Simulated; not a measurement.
# In2Te4Pr4, PBE: a self-consistent calculation at fixed positions

Program: an electronic-structure code (development build), plane waves with its own PAW datasets. The cell is a slab in vacuum. It was generated, and needn't be a real material.

## Input

Lengths are in Å, energies in eV and positions fractional. Keys for the starting density, mixing and convergence are left out.

```yaml
crystal:
  lattice:
    - [4.559551, 0.0, 0.0]
    - [0.036887, -8.018655, 0.0]
    - [0.0, 0.0, 24.19439544]
  atoms:
    - { symbol: In, position: [0.044247, 0.006199, 0.55610723] }
    - { symbol: In, position: [0.021308, 0.472772, 0.38786356] }
    - { symbol: Te, position: [0.028196, 0.911138, 0.35132103] }
    - { symbol: Te, position: [0.971813, 0.394373, 0.59022357] }
    - { symbol: Te, position: [0.977181, 0.120824, 0.42434523] }
    - { symbol: Te, position: [0.023223, 0.605096, 0.5167157] }
    - { symbol: Pr, position: [0.523312, 0.661428, 0.60822335] }
    - { symbol: Pr, position: [0.492962, 0.152539, 0.64867897] }
    - { symbol: Pr, position: [0.523947, 0.313323, 0.49298591] }
    - { symbol: Pr, position: [0.468392, 0.826309, 0.43820256] }
kpoints:
  mp_grid: { grid: [4, 3, 1], shift: [0.5, 0.5, 0.0] }
magnetization:
  spin_polarized: true
scf:
  occupations: { method: fermi_dirac }
hamiltonian:
  pseudopotentials: { kind: paw }
  xc: pbe
efield:
  axis: 3
  dipole_correction: true
  amplitude: -0.029
basis:
  ecutwfc: 420
```

## Result

- Free energy: -66855.3192 eV per cell, -6685.5319 eV per atom (its zero depends on the PAW datasets)
- Energy extrapolated to zero smearing: -66854.9354 eV per cell
- Valence electrons: 142
- k-points at the start of the run: 6
- Spin: collinear
- Total spin moment of the cell: about 11.3 μB

Electrons near each atom are the smooth valence density's integral over a sphere (radii in Å: In 1.40, Te 1.40, Pr 1.40). The spheres may overlap, only waves up to 11 Å⁻¹ are summed, and the values aren't ionic charges. The spin moments are the program's own, from other spheres that don't overlap.

| Atom | Electrons | Spin moment, μB |
|---|---|---|
| In 1 | 11.40 | 0.03 |
| In 2 | 11.35 | 0.01 |
| Te 3 | 14.30 | 0.00 |
| Te 4 | 14.40 | -0.02 |
| Te 5 | 14.35 | -0.01 |
| Te 6 | 14.36 | -0.02 |
| Pr 7 | 10.50 | 2.46 |
| Pr 8 | 10.44 | 2.61 |
| Pr 9 | 10.50 | 2.35 |
| Pr 10 | 10.46 | 2.32 |

Long-wave Fourier components of the smooth valence density, as its integral over the cell times exp(-iG·r), in electrons:

| h k l | d, Å | Re | Im |
|---|---|---|---|
| 0 0 1 | 24.194 | -117 | -0.81 |
| 0 0 2 | 12.097 | 57.4 | 0.27 |
| 0 0 3 | 8.065 | 0.02 | 2.09 |
| 0 1 0 | 8.019 | 1.50 | -4.82 |
| 0 1 1 | 7.612 | 11.4 | -6.70 |
| 0 1 -1 | 7.612 | -6.52 | 15.0 |
| 0 1 2 | 6.684 | -18.8 | 14.0 |
| 0 1 -2 | 6.684 | -0.82 | -18.7 |
| 0 0 4 | 6.049 | -28.6 | -4.99 |
| 0 1 3 | 5.686 | 12.1 | -14.8 |
| 0 1 -3 | 5.686 | 12.4 | 15.1 |
| 0 0 5 | 4.839 | 26.1 | 6.23 |
| 0 1 4 | 4.829 | 3.32 | 11.6 |
| 0 1 -4 | 4.829 | -16.8 | -7.27 |

A later search on this cell and these settings reached a state 1.6 meV per atom lower, so the state above isn't the ground state. An open f shell has many self-consistent states, and a run often ends in a higher one.
